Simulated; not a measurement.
# SnTiCo, PBE: a self-consistent calculation at fixed positions

Program: an electronic-structure code (development build), plane waves with its own PAW datasets. The cell matches entry 1540334 of the Crystallography Open Database, at 0.979 times its volume per atom.

## Input

Lengths are in Å, energies in eV and positions fractional. Keys for the starting density, mixing and convergence are left out.

```yaml
crystal:
  lattice:
    - [0.0, 2.983664, 2.983664]
    - [2.983664, 0.0, 2.983664]
    - [2.983664, 2.983664, 0.0]
  atoms:
    - { symbol: Sn, position: [0.5, 0.5, 0.5] }
    - { symbol: Ti, position: [0.25, 0.25, 0.25] }
    - { symbol: Co, position: [0.0, 0.0, 0.0] }
kpoints:
  mp_grid: { grid: [5, 5, 5], shift: [0.0, 0.0, 0.0] }
magnetization:
  spin_polarized: false
scf:
  occupations: { method: fermi_dirac }
  lower_state_search: "off"
hamiltonian:
  pseudopotentials: { kind: paw }
  xc: pbe
basis:
  ecutwfc: 420
```

## Result

- Free energy: -13649.0302 eV per cell, -4549.6767 eV per atom (its zero depends on the PAW datasets)
- Energy extrapolated to zero smearing: -13648.9834 eV per cell
- Valence electrons: 43
- k-points at the start of the run: 10
- Spin: not polarised

Electrons near each atom are the smooth valence density's integral over a sphere (radii in Å: Sn 1.40, Ti 1.40, Co 1.39). The spheres may overlap, only waves up to 11 Å⁻¹ are summed, and the values aren't ionic charges.

| Atom | Electrons |
|---|---|
| Sn 1 | 12.56 |
| Ti 2 | 11.29 |
| Co 3 | 16.64 |

Long-wave Fourier components of the smooth valence density, as its integral over the cell times exp(-iG·r), in electrons:

| h k l | d, Å | Re | Im |
|---|---|---|---|
| 0 0 1 | 3.445 | 4.35 | -8.04 |
| 0 1 0 | 3.445 | 4.35 | -8.04 |
| 1 0 0 | 3.445 | 4.35 | -8.04 |
| 1 1 1 | 3.445 | 4.35 | 8.04 |
| 0 1 1 | 2.984 | 13.4 | 0.00 |
| 1 0 1 | 2.984 | 13.4 | 0.00 |
| 1 1 0 | 2.984 | 13.4 | 0.00 |
| 0 1 -1 | 2.110 | 20.7 | 0.00 |
| 1 0 -1 | 2.110 | 20.7 | 0.00 |
| 1 1 2 | 2.110 | 20.7 | 0.00 |
| 1 -1 0 | 2.110 | 20.7 | 0.00 |
| 1 2 1 | 2.110 | 20.7 | 0.00 |
| 2 1 1 | 2.110 | 20.7 | 0.00 |
| 0 1 2 | 1.799 | 4.19 | 4.11 |

This state isn't known to be the ground state.
